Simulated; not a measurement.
# Pr2F2S2, PBE +U: a self-consistent calculation at fixed positions

Program: an electronic-structure code (development build), plane waves with its own PAW datasets. The cell is a known structure type with other elements put in, at an estimated volume. It was generated, and needn't be a real material.

## Input

Lengths are in Å, energies in eV and positions fractional. Keys for the starting density, mixing and convergence are left out.

```yaml
crystal:
  lattice:
    - [3.99073, 0.0, 0.0]
    - [0.0, 3.99073, 0.0]
    - [0.0, 0.0, 7.016239]
  atoms:
    - { symbol: Pr, position: [0.25, 0.25, 0.2303] }
    - { symbol: Pr, position: [0.75, 0.75, 0.7697] }
    - { symbol: F, position: [0.75, 0.25, 0.0] }
    - { symbol: F, position: [0.25, 0.75, 0.0] }
    - { symbol: S, position: [0.25, 0.25, 0.6478] }
    - { symbol: S, position: [0.75, 0.75, 0.3522] }
kpoints:
  mp_grid: { grid: [5, 5, 3], shift: [0.0, 0.0, 0.0] }
magnetization:
  spin_polarized: true
  magnetic_field: 9.41
scf:
  occupations: { method: fermi_dirac }
hamiltonian:
  pseudopotentials: { kind: paw }
  xc: pbe
  hubbard:
    projectors: all-electron-ortho-atomic
    sites: [{ species: Pr, l: f, u_eff: 3.51 }]
basis:
  ecutwfc: 420
```

## Result

- Free energy: -17301.3894 eV per cell, -2883.5649 eV per atom (its zero depends on the PAW datasets)
- Energy extrapolated to zero smearing: -17301.3894 eV per cell
- Valence electrons: 52
- k-points at the start of the run: 12
- Spin: collinear
- Total spin moment of the cell: about 4.0 μB

Electrons near each atom are the smooth valence density's integral over a sphere (radii in Å: Pr 1.40, F 0.96, S 1.32). The spheres may overlap, only waves up to 11 Å⁻¹ are summed, and the values aren't ionic charges. The spin moments are the program's own, from other spheres that don't overlap.

| Atom | Electrons | Spin moment, μB |
|---|---|---|
| Pr 1 | 10.26 | 1.94 |
| Pr 2 | 10.26 | 1.94 |
| F 3 | 6.71 | 0.00 |
| F 4 | 6.71 | 0.00 |
| S 5 | 5.40 | -0.03 |
| S 6 | 5.40 | -0.03 |

Long-wave Fourier components of the smooth valence density, as its integral over the cell times exp(-iG·r), in electrons:

| h k l | d, Å | Re | Im |
|---|---|---|---|
| 0 0 1 | 7.016 | 9.72 | 0.00 |
| 0 0 2 | 3.508 | -3.31 | 0.00 |
| 0 1 1 | 3.469 | -7.85 | 0.00 |
| 0 1 -1 | 3.469 | 7.85 | 0.00 |
| 1 0 1 | 3.469 | -7.85 | 0.00 |
| 1 0 -1 | 3.469 | 7.85 | 0.00 |
| 1 1 0 | 2.822 | -4.41 | 0.00 |
| 1 -1 0 | 2.822 | 4.41 | 0.00 |
| 0 1 2 | 2.635 | -6.17 | 0.00 |
| 0 1 -2 | 2.635 | 6.17 | 0.00 |
| 1 0 2 | 2.635 | -6.17 | 0.00 |
| 1 0 -2 | 2.635 | 6.17 | 0.00 |
| 1 1 1 | 2.618 | 11.4 | 0.00 |
| 1 1 -1 | 2.618 | 11.4 | 0.00 |

This state isn't known to be the ground state. An open f shell has many self-consistent states, and a run often ends in a higher one.
